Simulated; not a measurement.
# AsTl, a composed functional: a self-consistent calculation at fixed positions

Program: an electronic-structure code (development build), plane waves with its own PAW datasets. The cell is a known structure type with other elements put in, at an estimated volume. It was generated, and needn't be a real material.

## Input

Lengths are in Å, energies in eV and positions fractional. Keys for the starting density, mixing and convergence are left out.

```yaml
crystal:
  lattice:
    - [0.0, 2.98793, 2.98793]
    - [2.98793, 0.0, 2.98793]
    - [2.98793, 2.98793, 0.0]
  atoms:
    - { symbol: As, position: [0.0, 0.0, 0.0] }
    - { symbol: Tl, position: [0.5, 0.5, 0.5] }
kpoints:
  mp_grid: { grid: [3, 3, 3], shift: [0, 0, 0] }
magnetization:
  spin_polarized: false
scf:
  occupations: { method: methfessel_paxton, width: 0.0264 }
hamiltonian:
  pseudopotentials: { kind: paw }
  xc:
    exchange: pbe
    correlation: pbe
    exx: [{ coeff: 0.205, omega: 0.55 }, { coeff: 0.091 }]
basis:
  ecutwfc: 420
```

## Result

The hybrid ran on the mesh above. Its free energy and density were then corrected to a 5×5×5 mesh, by adding the change that a PBE run showed between the two meshes.

- Free energy: -16302.2173 eV per cell, -8151.1087 eV per atom (its zero depends on the PAW datasets)
- Valence electrons: 28
- k-points at the start of the run: 4
- Spin: not polarised

Electrons near each atom are the smooth valence density's integral over a sphere (radii in Å: As 1.40, Tl 1.40). The spheres may overlap, only waves up to 11 Å⁻¹ are summed, and the values aren't ionic charges.

| Atom | Electrons |
|---|---|
| As 1 | 13.89 |
| Tl 2 | 11.17 |

Long-wave Fourier components of the smooth valence density, as its integral over the cell times exp(-iG·r), in electrons:

| h k l | d, Å | Re | Im |
|---|---|---|---|
| 0 0 1 | 3.450 | 3.06 | 0.00 |
| 0 1 0 | 3.450 | 3.06 | 0.00 |
| 1 0 0 | 3.450 | 3.06 | 0.00 |
| 1 1 1 | 3.450 | 3.06 | 0.00 |
| 0 1 1 | 2.988 | 16.9 | 0.00 |
| 1 0 1 | 2.988 | 16.9 | 0.00 |
| 1 1 0 | 2.988 | 16.9 | 0.00 |
| 1 2 1 | 2.113 | 11.7 | 0.00 |
| 2 1 1 | 2.113 | 11.7 | 0.00 |
| 0 1 -1 | 2.113 | 11.7 | 0.00 |
| 1 0 -1 | 2.113 | 11.7 | 0.00 |
| 1 1 2 | 2.113 | 11.7 | 0.00 |
| 1 -1 0 | 2.113 | 11.7 | 0.00 |
| 0 1 2 | 1.802 | 3.25 | 0.00 |

This state isn't known to be the ground state.
